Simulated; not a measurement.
# Sr4Co2O8, LDA with on-site exact exchange: a self-consistent calculation at fixed positions

Program: an electronic-structure code (development build), plane waves with its own PAW datasets. The cell is a known structure type with other elements put in, at an estimated volume. It was generated, and needn't be a real material.

## Input

Lengths are in Å, energies in eV and positions fractional. Keys for the starting density, mixing and convergence are left out.

```yaml
crystal:
  lattice:
    - [3.84666646, 3.84666646, 0.0]
    - [-3.84666646, 3.84666646, 0.0]
    - [1.92333273, 1.92333273, -6.30033245]
  atoms:
    - { symbol: Sr, position: [0.35538, 0.0, 0.28924] }
    - { symbol: Sr, position: [0.85538, 0.5, 0.28924] }
    - { symbol: Sr, position: [0.14462, 0.5, 0.71076] }
    - { symbol: Sr, position: [0.64462, 0.0, 0.71076] }
    - { symbol: Co, position: [0.0, 0.0, 0.0], spin: 3.0 }
    - { symbol: Co, position: [0.5, 0.5, 0.0], spin: -3.0 }
    - { symbol: O, position: [0.25, 0.25, 0.0] }
    - { symbol: O, position: [0.75, 0.75, 0.0] }
    - { symbol: O, position: [0.25, 0.75, 0.0] }
    - { symbol: O, position: [0.75, 0.25, 0.0] }
    - { symbol: O, position: [0.1579, 0.0, 0.6842] }
    - { symbol: O, position: [0.6579, 0.5, 0.6842] }
    - { symbol: O, position: [0.3421, 0.5, 0.3158] }
    - { symbol: O, position: [0.8421, 0.0, 0.3158] }
kpoints:
  mp_grid: { grid: [4, 4, 3], shift: [0.5, 0.5, 0.5] }
magnetization:
  spin_polarized: true
scf:
  occupations: { method: fermi_dirac, width: 0.01 }
hamiltonian:
  pseudopotentials: { kind: paw }
  xc: lda
  hubbard:
    projectors: all-electron-ortho-atomic
    sites: [{ species: Co, l: d, exx: { coeff: 0.12 } }]
basis:
  ecutwfc: 420
```

## Result

- Free energy: -28346.8432 eV per cell, -2024.7745 eV per atom (its zero depends on the PAW datasets)
- Energy extrapolated to zero smearing: -28346.8431 eV per cell
- Valence electrons: 122
- k-points at the start of the run: 24 (the crystal's symmetry wasn't imposed)
- Spin: collinear
- Total spin moment of the cell: about -4.5 μB

Electrons near each atom are the smooth valence density's integral over a sphere (radii in Å: Sr 1.40, Co 1.39, O 0.95). The spheres may overlap, only waves up to 11 Å⁻¹ are summed, and the values aren't ionic charges. The spin moments are the program's own, from other spheres that don't overlap.

| Atom | Electrons | Spin moment, μB |
|---|---|---|
| Sr 1 | 8.11 | 0.00 |
| Sr 2 | 8.11 | 0.00 |
| Sr 3 | 8.11 | 0.00 |
| Sr 4 | 8.11 | 0.00 |
| Co 5 | 17.46 | -1.66 |
| Co 6 | 17.42 | -2.02 |
| O 7 | 5.63 | -0.14 |
| O 8 | 5.63 | -0.14 |
| O 9 | 5.64 | -0.12 |
| O 10 | 5.64 | -0.12 |
| O 11 | 5.56 | 0.01 |
| O 12 | 5.56 | 0.02 |
| O 13 | 5.56 | 0.02 |
| O 14 | 5.56 | 0.01 |

Long-wave Fourier components of the smooth valence density, as its integral over the cell times exp(-iG·r), in electrons:

| h k l | d, Å | Re | Im |
|---|---|---|---|
| 0 0 1 | 6.300 | 36.8 | 0.00 |
| 0 1 1 | 4.117 | 0.02 | 0.00 |
| 0 1 -1 | 4.117 | 0.02 | 0.00 |
| 1 -1 0 | 3.679 | 23.7 | 0.00 |
| 1 1 0 | 3.679 | 23.7 | 0.00 |
| 1 -1 1 | 3.679 | 23.7 | 0.00 |
| 1 1 1 | 3.679 | 23.7 | 0.00 |
| 1 0 -1 | 3.325 | 0.03 | 0.00 |
| 1 0 2 | 3.325 | 0.03 | 0.00 |
| 0 0 2 | 3.150 | 13.4 | 0.00 |
| 1 -1 -1 | 2.837 | 22.6 | 0.00 |
| 1 1 -1 | 2.837 | 22.6 | 0.00 |
| 1 -1 2 | 2.837 | 22.6 | 0.00 |
| 1 1 2 | 2.837 | 22.6 | 0.00 |

This state isn't known to be the ground state.
